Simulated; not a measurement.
# KIr, r2SCAN: a self-consistent calculation at fixed positions

Program: an electronic-structure code (development build), plane waves with its own PAW datasets. The cell is a known structure type with other elements put in, at an estimated volume. It was generated, and needn't be a real material.

## Input

Lengths are in Å, energies in eV and positions fractional. Keys for the starting density, mixing and convergence are left out.

```yaml
crystal:
  lattice:
    - [3.627198, 0.0, 0.0]
    - [0.0, 3.627198, 0.0]
    - [0.0, 0.0, 3.627198]
  atoms:
    - { symbol: K, position: [0.0, 0.0, 0.0] }
    - { symbol: Ir, position: [0.5, 0.5, 0.5] }
kpoints:
  mp_grid: { grid: [5, 5, 5], shift: [0.0, 0.0, 0.0] }
magnetization:
  spin_polarized: false
scf:
  occupations: { method: fermi_dirac, width: 0.1171 }
  lower_state_search: "off"
hamiltonian:
  pseudopotentials: { kind: paw }
  xc: r2scan
basis:
  ecutwfc: 500
```

## Result

- Free energy: -13487.6241 eV per cell, -6743.8120 eV per atom (its zero depends on the PAW datasets)
- Energy extrapolated to zero smearing: -13487.5594 eV per cell
- Valence electrons: 26
- k-points at the start of the run: 10
- Spin: not polarised

Electrons near each atom are the smooth valence density's integral over a sphere (radii in Å: K 1.40, Ir 1.40). The spheres may overlap, only waves up to 11 Å⁻¹ are summed, and the values aren't ionic charges.

| Atom | Electrons |
|---|---|
| K 1 | 7.99 |
| Ir 2 | 15.61 |

Long-wave Fourier components of the smooth valence density, as its integral over the cell times exp(-iG·r), in electrons:

| h k l | d, Å | Re | Im |
|---|---|---|---|
| 0 0 1 | 3.627 | -5.84 | 0.00 |
| 0 1 0 | 3.627 | -5.84 | 0.00 |
| 1 0 0 | 3.627 | -5.84 | 0.00 |
| 0 1 1 | 2.565 | 12.7 | 0.00 |
| 0 1 -1 | 2.565 | 12.7 | 0.00 |
| 1 0 1 | 2.565 | 12.7 | 0.00 |
| 1 0 -1 | 2.565 | 12.7 | 0.00 |
| 1 1 0 | 2.565 | 12.7 | 0.00 |
| 1 -1 0 | 2.565 | 12.7 | 0.00 |
| 1 1 1 | 2.094 | -3.06 | 0.00 |
| 1 1 -1 | 2.094 | -3.06 | 0.00 |
| 1 -1 1 | 2.094 | -3.06 | 0.00 |
| 1 -1 -1 | 2.094 | -3.06 | 0.00 |
| 0 0 2 | 1.814 | 7.04 | 0.00 |

This state isn't known to be the ground state.
